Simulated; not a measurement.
# F6BaSi, r2SCAN: a self-consistent calculation at fixed positions

Program: an electronic-structure code (development build), plane waves with its own PAW datasets. The cell is a known structure type with other elements put in, at an estimated volume. It was generated, and needn't be a real material.

## Input

Lengths are in Å, energies in eV and positions fractional. Keys for the starting density, mixing and convergence are left out.

```yaml
crystal:
  lattice:
    - [4.76284, 0.0, 0.0]
    - [-0.566415, 4.729041, 0.0]
    - [-0.566415, -0.638307, 4.685764]
  atoms:
    - { symbol: F, position: [0.272, 0.272, 0.861] }
    - { symbol: F, position: [0.861, 0.272, 0.272] }
    - { symbol: F, position: [0.272, 0.861, 0.272] }
    - { symbol: F, position: [0.728, 0.728, 0.139] }
    - { symbol: F, position: [0.728, 0.139, 0.728] }
    - { symbol: F, position: [0.139, 0.728, 0.728] }
    - { symbol: Ba, position: [0.5, 0.5, 0.5] }
    - { symbol: Si, position: [0.0, 0.0, 0.0] }
kpoints:
  mp_grid: { grid: [4, 4, 4], shift: [0.5, 0.5, 0.5] }
magnetization:
  spin_polarized: false
scf:
  occupations: { method: fermi_dirac }
  lower_state_search: "off"
hamiltonian:
  pseudopotentials: { kind: paw }
  xc: r2scan
basis:
  ecutwfc: 500
```

## Result

- Free energy: -11469.8349 eV per cell, -1433.7294 eV per atom (its zero depends on the PAW datasets)
- Energy extrapolated to zero smearing: -11469.8349 eV per cell
- Valence electrons: 56
- k-points at the start of the run: 10
- Spin: not polarised

Electrons near each atom are the smooth valence density's integral over a sphere (radii in Å: F 0.96, Ba 1.40, Si 1.40). The spheres may overlap, only waves up to 11 Å⁻¹ are summed, and the values aren't ionic charges.

| Atom | Electrons |
|---|---|
| F 1 | 6.72 |
| F 2 | 6.72 |
| F 3 | 6.72 |
| F 4 | 6.72 |
| F 5 | 6.72 |
| F 6 | 6.72 |
| Ba 7 | 7.44 |
| Si 8 | 3.72 |

Long-wave Fourier components of the smooth valence density, as its integral over the cell times exp(-iG·r), in electrons:

| h k l | d, Å | Re | Im |
|---|---|---|---|
| 0 0 1 | 4.686 | 0.51 | 0.00 |
| 0 1 0 | 4.686 | 0.51 | 0.00 |
| 1 0 0 | 4.686 | 0.51 | 0.00 |
| 0 1 -1 | 3.562 | -2.66 | 0.00 |
| 1 -1 0 | 3.562 | -2.66 | 0.00 |
| 1 0 -1 | 3.562 | -2.66 | 0.00 |
| 1 0 1 | 3.110 | 8.76 | 0.00 |
| 0 1 1 | 3.110 | 8.76 | 0.00 |
| 1 1 0 | 3.110 | 8.76 | 0.00 |
| 1 -1 1 | 2.836 | 6.73 | 0.00 |
| 1 1 -1 | 2.836 | 6.73 | 0.00 |
| 1 -1 -1 | 2.836 | 6.73 | 0.00 |
| 1 1 1 | 2.401 | -25.3 | 0.00 |
| 0 0 2 | 2.343 | -17.3 | 0.00 |

This state isn't known to be the ground state.
